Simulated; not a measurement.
# Ga8Sr4, PBE: a self-consistent calculation at fixed positions

Program: an electronic-structure code (development build), plane waves with its own PAW datasets. The cell is a known structure type with other elements put in, at an estimated volume, with no exact symmetry. It was generated, and needn't be a real material.

## Input

Lengths are in Å, energies in eV and positions fractional. Keys for the starting density, mixing and convergence are left out.

```yaml
crystal:
  lattice:
    - [4.39819086, 0.06831847, -0.13065708]
    - [-2.1399306, 3.90540902, 0.17591608]
    - [-0.53571606, 0.52357398, 18.90927912]
  atoms:
    - { symbol: Ga, position: [0.343695, 0.641927, 0.16044] }
    - { symbol: Ga, position: [0.665026, 0.351839, 0.672737] }
    - { symbol: Ga, position: [0.323897, 0.661084, 0.339784] }
    - { symbol: Ga, position: [0.651108, 0.34931, 0.838756] }
    - { symbol: Sr, position: [0.013502, 0.985421, 0.997809] }
    - { symbol: Sr, position: [0.991087, 0.977321, 0.499803] }
    - { symbol: Ga, position: [0.365491, 0.673958, 0.613] }
    - { symbol: Ga, position: [0.686932, 0.287805, 0.12628] }
    - { symbol: Ga, position: [0.333408, 0.665323, 0.883319] }
    - { symbol: Ga, position: [0.660536, 0.323485, 0.388479] }
    - { symbol: Sr, position: [0.006178, 0.970977, 0.256642] }
    - { symbol: Sr, position: [0.982411, 0.969276, 0.752354] }
kpoints:
  mp_grid: { grid: [5, 5, 1], shift: [0.0, 0.0, 0.0] }
magnetization:
  spin_polarized: false
scf:
  occupations: { method: gaussian, width: 0.052 }
hamiltonian:
  pseudopotentials: { kind: paw }
  xc: pbe
basis:
  ecutwfc: 420
```

## Result

- Free energy: -44444.4450 eV per cell, -3703.7037 eV per atom (its zero depends on the PAW datasets)
- Energy extrapolated to zero smearing: -44444.4376 eV per cell
- Valence electrons: 144
- k-points at the start of the run: 13
- Spin: not polarised

Electrons near each atom are the smooth valence density's integral over a sphere (radii in Å: Ga 1.40, Sr 1.40). The spheres may overlap, only waves up to 11 Å⁻¹ are summed, and the values aren't ionic charges.

| Atom | Electrons |
|---|---|
| Ga 1 | 11.96 |
| Ga 2 | 11.96 |
| Ga 3 | 11.97 |
| Ga 4 | 11.98 |
| Sr 5 | 7.94 |
| Sr 6 | 7.98 |
| Ga 7 | 11.89 |
| Ga 8 | 11.92 |
| Ga 9 | 11.92 |
| Ga 10 | 11.91 |
| Sr 11 | 8.16 |
| Sr 12 | 8.14 |

Long-wave Fourier components of the smooth valence density, as its integral over the cell times exp(-iG·r), in electrons:

| h k l | d, Å | Re | Im |
|---|---|---|---|
| 0 0 1 | 18.862 | -0.49 | 0.20 |
| 0 0 2 | 9.431 | -18.2 | 2.12 |
| 0 0 3 | 6.287 | -2.64 | -1.48 |
| 0 0 4 | 4.715 | -39.9 | 3.47 |
| 0 1 0 | 3.933 | -17.4 | 2.60 |
| 0 1 1 | 3.895 | 3.93 | -3.92 |
| 1 0 0 | 3.889 | -19.2 | 1.32 |
| 1 0 -1 | 3.827 | 8.62 | 1.50 |
| 0 1 -1 | 3.807 | -2.93 | 0.69 |
| 1 0 1 | 3.791 | -6.10 | -3.37 |
| 1 -1 0 | 3.781 | -14.7 | -0.27 |
| 0 0 5 | 3.772 | -0.79 | 4.46 |
| 1 -1 -1 | 3.765 | -10.7 | -3.41 |
| 0 1 2 | 3.706 | 8.28 | 0.00 |

This state isn't known to be the ground state.
